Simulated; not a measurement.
# Ir2BaIn9, PBE: a self-consistent calculation at fixed positions

Program: an electronic-structure code (development build), plane waves with its own PAW datasets. The cell is strained, with displaced atoms. It was generated, and needn't be a real material.

## Input

Lengths are in Å, energies in eV and positions fractional. Keys for the starting density, mixing and convergence are left out.

```yaml
crystal:
  lattice:
    - [4.459445, 7.462094, 0.082524]
    - [-4.467766, 7.466898, -0.146199]
    - [0.110285, -0.017727, 3.924415]
  atoms:
    - { symbol: Ir, position: [0.674663, 0.679054, 0.002153] }
    - { symbol: Ir, position: [0.303727, 0.341187, 0.024381] }
    - { symbol: Ba, position: [0.994596, 0.011515, 0.014752] }
    - { symbol: In, position: [0.414863, 0.78419, 0.476655] }
    - { symbol: In, position: [0.191911, 0.219797, 0.516007] }
    - { symbol: In, position: [0.811116, 0.392122, 0.459222] }
    - { symbol: In, position: [0.578816, 0.209546, 0.53071] }
    - { symbol: In, position: [0.788435, 0.795039, 0.452938] }
    - { symbol: In, position: [0.208809, 0.581493, 0.464462] }
    - { symbol: In, position: [0.95934, 0.502162, 0.014074] }
    - { symbol: In, position: [0.511744, 0.473805, 0.992253] }
    - { symbol: In, position: [0.471636, 0.023548, 0.058526] }
kpoints:
  mp_grid: { grid: [3, 3, 5], shift: [0.0, 0.0, 0.5] }
magnetization:
  spin_polarized: false
scf:
  occupations: { method: fermi_dirac }
  lower_state_search: "off"
hamiltonian:
  pseudopotentials: { kind: paw }
  xc: pbe
basis:
  ecutwfc: 420
```

## Result

- Free energy: -80198.6620 eV per cell, -6683.2218 eV per atom (its zero depends on the PAW datasets)
- Energy extrapolated to zero smearing: -80198.6015 eV per cell
- Valence electrons: 161
- k-points at the start of the run: 23
- Spin: not polarised

Electrons near each atom are the smooth valence density's integral over a sphere (radii in Å: Ir 1.40, Ba 1.40, In 1.40). The spheres may overlap, only waves up to 11 Å⁻¹ are summed, and the values aren't ionic charges.

| Atom | Electrons |
|---|---|
| Ir 1 | 16.49 |
| Ir 2 | 16.43 |
| Ba 3 | 7.40 |
| In 4 | 11.57 |
| In 5 | 11.74 |
| In 6 | 11.67 |
| In 7 | 11.64 |
| In 8 | 11.73 |
| In 9 | 11.66 |
| In 10 | 12.16 |
| In 11 | 11.73 |
| In 12 | 11.81 |

Long-wave Fourier components of the smooth valence density, as its integral over the cell times exp(-iG·r), in electrons:

| h k l | d, Å | Re | Im |
|---|---|---|---|
| 0 1 0 | 7.658 | -27.2 | -4.85 |
| 1 0 0 | 7.653 | -22.0 | 0.75 |
| 1 1 0 | 7.464 | -29.5 | -2.40 |
| 1 -1 0 | 4.459 | 13.4 | 0.39 |
| 1 2 0 | 4.347 | 12.8 | -1.25 |
| 2 1 0 | 4.344 | 13.2 | -3.76 |
| 0 0 1 | 3.920 | 2.40 | -11.9 |
| 0 2 0 | 3.829 | -7.29 | 2.92 |
| 2 0 0 | 3.826 | -6.42 | 4.65 |
| 2 2 0 | 3.732 | 2.20 | 4.31 |
| 0 1 -1 | 3.563 | -14.0 | -1.39 |
| 1 0 1 | 3.550 | -8.32 | 1.95 |
| 1 1 -1 | 3.483 | -11.8 | -7.01 |
| 1 1 1 | 3.458 | -12.6 | 3.55 |

This state isn't known to be the ground state.
